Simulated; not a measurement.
# Co3F8, a composed functional: a self-consistent calculation at fixed positions

Program: an electronic-structure code (development build), plane waves with its own PAW datasets. The cell is a crystal's, with a point defect. It was generated, and needn't be a real material.

## Input

Lengths are in Å, energies in eV and positions fractional. Keys for the starting density, mixing and convergence are left out.

```yaml
crystal:
  lattice:
    - [5.218375, 0.011234, 0.030524]
    - [-2.599459, 4.433478, -0.243067]
    - [0.039994, -0.344665, 6.851499]
  atoms:
    - { symbol: Co, position: [0.990611, 0.996411, 0.990951] }
    - { symbol: Co, position: [0.351237, 0.674888, 0.665137] }
    - { symbol: Co, position: [0.635874, 0.331185, 0.320978] }
    - { symbol: F, position: [0.667144, 0.632653, 0.496037] }
    - { symbol: F, position: [0.313935, 0.021144, 0.474464] }
    - { symbol: F, position: [0.990574, 0.353472, 0.507552] }
    - { symbol: F, position: [0.164004, 0.849995, 0.179387] }
    - { symbol: F, position: [0.156753, 0.327126, 0.151341] }
    - { symbol: F, position: [0.640061, 0.826339, 0.149822] }
    - { symbol: F, position: [0.349817, 0.162285, 0.825595] }
    - { symbol: F, position: [0.835812, 0.687881, 0.848482] }
kpoints:
  mp_grid: { grid: [4, 4, 3], shift: [0.5, 0.5, 0.0] }
magnetization:
  spin_polarized: false
scf:
  occupations: { method: fermi_dirac }
  lower_state_search: "off"
hamiltonian:
  pseudopotentials: { kind: paw }
  xc: { exchange: r2scan, correlation: pbe }
basis:
  ecutwfc: 500
```

## Result

- Free energy: -21858.8092 eV per cell, -1987.1645 eV per atom (its zero depends on the PAW datasets)
- Energy extrapolated to zero smearing: -21858.6427 eV per cell
- Valence electrons: 107
- k-points at the start of the run: 24
- Spin: not polarised

Electrons near each atom are the smooth valence density's integral over a sphere (radii in Å: Co 1.39, F 0.96). The spheres may overlap, only waves up to 11 Å⁻¹ are summed, and the values aren't ionic charges.

| Atom | Electrons |
|---|---|
| Co 1 | 18.13 |
| Co 2 | 15.62 |
| Co 3 | 16.01 |
| F 4 | 6.71 |
| F 5 | 6.61 |
| F 6 | 6.65 |
| F 7 | 6.61 |
| F 8 | 6.74 |
| F 9 | 6.65 |
| F 10 | 6.65 |
| F 11 | 6.85 |

Long-wave Fourier components of the smooth valence density, as its integral over the cell times exp(-iG·r), in electrons:

| h k l | d, Å | Re | Im |
|---|---|---|---|
| 0 0 1 | 6.824 | -1.48 | -6.31 |
| 1 0 0 | 4.505 | -0.62 | -5.55 |
| 1 -1 0 | 4.484 | 12.8 | -8.23 |
| 0 1 0 | 4.422 | 3.60 | 4.98 |
| 0 1 -1 | 3.896 | 39.6 | 5.49 |
| 1 -1 1 | 3.858 | 13.4 | 3.29 |
| 1 0 -1 | 3.833 | 9.00 | 0.64 |
| 1 0 1 | 3.690 | 34.4 | -0.38 |
| 1 -1 -1 | 3.646 | 33.1 | -1.55 |
| 0 1 1 | 3.550 | 6.44 | 1.54 |
| 0 0 2 | 3.412 | 3.20 | -3.68 |
| 0 1 -2 | 2.845 | -6.06 | -2.16 |
| 1 -1 2 | 2.800 | 48.4 | 9.62 |
| 1 0 -2 | 2.776 | 38.6 | 5.49 |

This state isn't known to be the ground state.
